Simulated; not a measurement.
# O8Ti2Na4, a composed functional +U: a self-consistent calculation at fixed positions

Program: an electronic-structure code (development build), plane waves with its own PAW datasets. The cell is a known structure type with other elements put in, at an estimated volume. It was generated, and needn't be a real material.

## Input

Lengths are in Å, energies in eV and positions fractional. Keys for the starting density, mixing and convergence are left out.

```yaml
crystal:
  lattice:
    - [0.0, 4.594512, 4.594512]
    - [4.594512, 0.0, 4.594512]
    - [4.594512, 4.594512, 0.0]
  atoms:
    - { symbol: O, position: [0.26271, 0.26271, 0.26271] }
    - { symbol: O, position: [0.28813, 0.73729, 0.73729] }
    - { symbol: O, position: [0.26271, 0.26271, 0.71187] }
    - { symbol: O, position: [0.73729, 0.28813, 0.73729] }
    - { symbol: O, position: [0.71187, 0.26271, 0.26271] }
    - { symbol: O, position: [0.73729, 0.73729, 0.73729] }
    - { symbol: O, position: [0.26271, 0.71187, 0.26271] }
    - { symbol: O, position: [0.73729, 0.73729, 0.28813] }
    - { symbol: Ti, position: [0.375, 0.375, 0.375] }
    - { symbol: Ti, position: [0.625, 0.625, 0.625] }
    - { symbol: Na, position: [0.0, 0.0, 0.0] }
    - { symbol: Na, position: [0.5, 0.0, 0.0] }
    - { symbol: Na, position: [0.0, 0.0, 0.5] }
    - { symbol: Na, position: [0.0, 0.5, 0.0] }
kpoints:
  mp_grid: { grid: [4, 4, 4], shift: [0.0, 0.0, 0.0] }
magnetization:
  spin_polarized: false
scf:
  occupations: { method: fermi_dirac, width: 0.0355 }
  lower_state_search: "off"
hamiltonian:
  pseudopotentials: { kind: paw }
  xc: { exchange: r2scan, correlation: pbe }
  hubbard:
    projectors: all-electron-ortho-atomic
    sites: [{ species: Ti, l: d, u_eff: 1.03 }]
basis:
  ecutwfc: 500
```

## Result

- Free energy: -15513.1089 eV per cell, -1108.0792 eV per atom (its zero depends on the PAW datasets)
- Energy extrapolated to zero smearing: -15513.0365 eV per cell
- Valence electrons: 108
- k-points at the start of the run: 8
- Spin: not polarised

Electrons near each atom are the smooth valence density's integral over a sphere (radii in Å: O 0.95, Ti 1.40, Na 1.40). The spheres may overlap, only waves up to 11 Å⁻¹ are summed, and the values aren't ionic charges.

| Atom | Electrons |
|---|---|
| O 1 | 5.62 |
| O 2 | 5.62 |
| O 3 | 5.62 |
| O 4 | 5.62 |
| O 5 | 5.62 |
| O 6 | 5.62 |
| O 7 | 5.62 |
| O 8 | 5.62 |
| Ti 9 | 12.80 |
| Ti 10 | 12.80 |
| Na 11 | 8.35 |
| Na 12 | 8.35 |
| Na 13 | 8.35 |
| Na 14 | 8.35 |

Eigenvalues of the Hubbard occupation matrices (for one spin):

- Ti 9 3d: 0.20 0.20 0.26 0.26 0.26
- Ti 10 3d: 0.20 0.20 0.26 0.26 0.26

Long-wave Fourier components of the smooth valence density, as its integral over the cell times exp(-iG·r), in electrons:

| h k l | d, Å | Re | Im |
|---|---|---|---|
| 0 0 1 | 5.305 | -3.26 | 0.00 |
| 0 1 0 | 5.305 | -3.26 | 0.00 |
| 1 0 0 | 5.305 | -3.26 | 0.00 |
| 1 1 1 | 5.305 | 3.26 | 0.00 |
| 0 1 -1 | 3.249 | 16.1 | 0.00 |
| 1 0 -1 | 3.249 | 16.1 | 0.00 |
| 1 1 2 | 3.249 | -16.1 | 0.00 |
| 1 2 1 | 3.249 | -16.1 | 0.00 |
| 1 -1 0 | 3.249 | 16.1 | 0.00 |
| 2 1 1 | 3.249 | -16.1 | 0.00 |
| 0 1 2 | 2.771 | 23.9 | 0.00 |
| 0 2 1 | 2.771 | 23.9 | 0.00 |
| 1 0 2 | 2.771 | 23.9 | 0.00 |
| 1 1 -1 | 2.771 | -23.9 | 0.00 |

This state isn't known to be the ground state.
